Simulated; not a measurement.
# CsFe2Sb2, HSE06: a self-consistent calculation at fixed positions

Program: an electronic-structure code (development build), plane waves with its own PAW datasets. The cell is strained, with displaced atoms. It was generated, and needn't be a real material.

## Input

Lengths are in Å, energies in eV and positions fractional. Keys for the starting density, mixing and convergence are left out.

```yaml
crystal:
  lattice:
    - [0.067029, 4.021017, 0.022169]
    - [4.036145, 0.067029, -0.066862]
    - [2.173358, 2.003648, -7.666415]
  atoms:
    - { symbol: Cs, position: [0.995223, 0.029305, 0.995845] }
    - { symbol: Fe, position: [0.725209, 0.184955, 0.510024] }
    - { symbol: Fe, position: [0.212056, 0.73765, 0.501526] }
    - { symbol: Sb, position: [0.429855, 0.367213, 0.252864] }
    - { symbol: Sb, position: [0.614024, 0.631971, 0.721237] }
kpoints:
  mp_grid: { grid: [3, 3, 2], shift: [0, 0, 0] }
magnetization:
  spin_polarized: false
scf:
  occupations: { method: fermi_dirac, width: 0.0101 }
hamiltonian:
  pseudopotentials: { kind: paw }
  xc: hse06
basis:
  ecutwfc: 420
```

## Result

The hybrid ran on the mesh above. Its free energy and density were then corrected to a 5×5×3 mesh, by adding the change that a PBE run showed between the two meshes.

- Free energy: -27606.0785 eV per cell, -5521.2157 eV per atom (its zero depends on the PAW datasets)
- Valence electrons: 71
- k-points at the start of the run: 10
- Spin: not polarised

Electrons near each atom are the smooth valence density's integral over a sphere (radii in Å: Cs 1.40, Fe 1.40, Sb 1.40). The spheres may overlap, only waves up to 11 Å⁻¹ are summed, and the values aren't ionic charges.

| Atom | Electrons |
|---|---|
| Cs 1 | 6.76 |
| Fe 2 | 15.55 |
| Fe 3 | 15.43 |
| Sb 4 | 13.14 |
| Sb 5 | 13.30 |

Long-wave Fourier components of the smooth valence density, as its integral over the cell times exp(-iG·r), in electrons:

| h k l | d, Å | Re | Im |
|---|---|---|---|
| 0 0 1 | 7.641 | -25.5 | 1.06 |
| 0 1 1 | 3.931 | -13.4 | -2.65 |
| 1 0 0 | 3.898 | -12.2 | 2.82 |
| 1 0 1 | 3.876 | -7.08 | 0.53 |
| 0 1 0 | 3.868 | -5.80 | 0.17 |
| 0 0 2 | 3.820 | 9.51 | -5.02 |
| 0 1 2 | 3.213 | 20.9 | 2.45 |
| 1 0 -1 | 3.173 | 14.3 | -2.63 |
| 1 0 2 | 3.138 | 22.4 | 0.89 |
| 0 1 -1 | 3.113 | 13.3 | -3.10 |
| 1 1 1 | 2.896 | -1.02 | -9.93 |
| 1 -1 0 | 2.800 | -2.71 | -0.74 |
| 1 1 2 | 2.721 | 16.7 | 7.33 |
| 1 1 0 | 2.694 | 24.1 | 8.29 |

This state isn't known to be the ground state.
